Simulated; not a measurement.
# Ag2DyIn, PBE: a self-consistent calculation at fixed positions

Program: an electronic-structure code (development build), plane waves with its own PAW datasets. The cell is a known structure type with other elements put in, at an estimated volume. It was generated, and needn't be a real material.

## Input

Lengths are in Å, energies in eV and positions fractional. Keys for the starting density, mixing and convergence are left out.

```yaml
crystal:
  lattice:
    - [0.0, 3.42764, 3.42764]
    - [3.42764, 0.0, 3.42764]
    - [3.42764, 3.42764, 0.0]
  atoms:
    - { symbol: Ag, position: [0.25, 0.25, 0.25] }
    - { symbol: Ag, position: [0.75, 0.75, 0.75] }
    - { symbol: Dy, position: [0.5, 0.5, 0.5] }
    - { symbol: In, position: [0.0, 0.0, 0.0] }
kpoints:
  mp_grid: { grid: [5, 5, 5], shift: [0.0, 0.0, 0.0] }
magnetization:
  spin_polarized: false
scf:
  occupations: { method: fermi_dirac }
  lower_state_search: "off"
hamiltonian:
  pseudopotentials: { kind: paw }
  xc: pbe
basis:
  ecutwfc: 420
```

## Result

- Free energy: -31381.9417 eV per cell, -7845.4854 eV per atom (its zero depends on the PAW datasets)
- Energy extrapolated to zero smearing: -31381.5267 eV per cell
- Valence electrons: 71
- k-points at the start of the run: 10
- Spin: not polarised

Electrons near each atom are the smooth valence density's integral over a sphere (radii in Å: Ag 1.40, Dy 1.40, In 1.40). The spheres may overlap, only waves up to 11 Å⁻¹ are summed, and the values aren't ionic charges.

| Atom | Electrons |
|---|---|
| Ag 1 | 18.16 |
| Ag 2 | 18.16 |
| Dy 3 | 17.99 |
| In 4 | 11.53 |

Long-wave Fourier components of the smooth valence density, as its integral over the cell times exp(-iG·r), in electrons:

| h k l | d, Å | Re | Im |
|---|---|---|---|
| 0 0 1 | 3.958 | -5.66 | 0.00 |
| 0 1 0 | 3.958 | -5.66 | 0.00 |
| 1 0 0 | 3.958 | -5.66 | 0.00 |
| 1 1 1 | 3.958 | -5.66 | 0.00 |
| 0 1 1 | 3.428 | -5.33 | 0.00 |
| 1 0 1 | 3.428 | -5.33 | 0.00 |
| 1 1 0 | 3.428 | -5.33 | 0.00 |
| 0 1 -1 | 2.424 | 37.6 | 0.00 |
| 1 0 -1 | 2.424 | 37.6 | 0.00 |
| 1 1 2 | 2.424 | 37.6 | 0.00 |
| 1 2 1 | 2.424 | 37.6 | 0.00 |
| 1 -1 0 | 2.424 | 37.6 | 0.00 |
| 2 1 1 | 2.424 | 37.6 | 0.00 |
| 0 1 2 | 2.067 | -4.10 | 0.00 |

This state isn't known to be the ground state.
